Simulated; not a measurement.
# O3CrCeLi3Br3, PBE +U: a self-consistent calculation at fixed positions

Program: an electronic-structure code (development build), plane waves with its own PAW datasets. The cell is a stack of two films. It was generated, and needn't be a real material.

## Input

Lengths are in Å, energies in eV and positions fractional. Keys for the starting density, mixing and convergence are left out.

```yaml
crystal:
  lattice:
    - [3.954316, 0.005141, -0.004372]
    - [0.005141, 3.949217, -0.000327]
    - [-0.014425, -0.00108, 13.055777]
  atoms:
    - { symbol: O, position: [0.343569, 0.728826, 0.092754] }
    - { symbol: O, position: [0.860188, 0.681918, 0.22171] }
    - { symbol: O, position: [0.337952, 0.185759, 0.238902] }
    - { symbol: Cr, position: [0.349523, 0.744805, 0.227682] }
    - { symbol: Ce, position: [0.8266, 0.196395, 0.067103] }
    - { symbol: Li, position: [0.400744, 0.067553, 0.454048] }
    - { symbol: Li, position: [0.827251, 0.523807, 0.665131] }
    - { symbol: Li, position: [0.351385, 0.065355, 0.887645] }
    - { symbol: Br, position: [0.875156, 0.521703, 0.454729] }
    - { symbol: Br, position: [0.331293, 0.063388, 0.657455] }
    - { symbol: Br, position: [0.853261, 0.573605, 0.858944] }
kpoints:
  mp_grid: { grid: [5, 5, 2], shift: [0.0, 0.0, 0.0] }
magnetization:
  spin_polarized: false
scf:
  occupations: { method: gaussian, width: 0.0123 }
hamiltonian:
  pseudopotentials: { kind: paw }
  xc: pbe
  hubbard:
    projectors: all-electron-ortho-atomic
    sites:
      - { species: Ce, l: f, u_eff: 2.32 }
      - { species: O, l: p, u_eff: 3.11 }
basis:
  ecutwfc: 420
```

## Result

- Free energy: -20623.0606 eV per cell, -1874.8237 eV per atom (its zero depends on the PAW datasets)
- Energy extrapolated to zero smearing: -20623.0599 eV per cell
- Valence electrons: 74
- k-points at the start of the run: 26
- Spin: not polarised

Electrons near each atom are the smooth valence density's integral over a sphere (radii in Å: O 0.95, Cr 1.40, Ce 1.40, Li 1.40, Br 1.40). The spheres may overlap, only waves up to 11 Å⁻¹ are summed, and the values aren't ionic charges.

| Atom | Electrons |
|---|---|
| O 1 | 5.69 |
| O 2 | 5.63 |
| O 3 | 5.66 |
| Cr 4 | 14.48 |
| Ce 5 | 9.17 |
| Li 6 | 2.48 |
| Li 7 | 2.57 |
| Li 8 | 2.52 |
| Br 9 | 6.10 |
| Br 10 | 6.12 |
| Br 11 | 6.12 |

Eigenvalues of the Hubbard occupation matrices (for one spin):

- O 1 2p: 0.78 0.83 0.85
- O 2 2p: 0.78 0.84 0.84
- O 3 2p: 0.79 0.82 0.82
- Ce 5 4f: 0.01 0.01 0.01 0.01 0.02 0.03 0.54

Long-wave Fourier components of the smooth valence density, as its integral over the cell times exp(-iG·r), in electrons:

| h k l | d, Å | Re | Im |
|---|---|---|---|
| 0 0 1 | 13.056 | 10.6 | -20.8 |
| 0 0 2 | 6.528 | -11.8 | -13.5 |
| 0 0 3 | 4.352 | -9.99 | 7.55 |
| 1 0 0 | 3.954 | -3.89 | -5.86 |
| 0 1 0 | 3.949 | -1.34 | 8.90 |
| 1 0 -1 | 3.787 | 8.10 | -4.91 |
| 1 0 1 | 3.782 | -8.56 | 6.51 |
| 0 1 -1 | 3.780 | -9.41 | 1.97 |
| 0 1 1 | 3.780 | 12.0 | 2.68 |
| 1 0 -2 | 3.385 | 11.1 | 6.84 |
| 0 1 -2 | 3.379 | -2.49 | -7.22 |
| 1 0 2 | 3.379 | 1.25 | 14.3 |
| 0 1 2 | 3.379 | 3.03 | -14.9 |
| 0 0 4 | 3.264 | 6.73 | 9.01 |

This state isn't known to be the ground state.
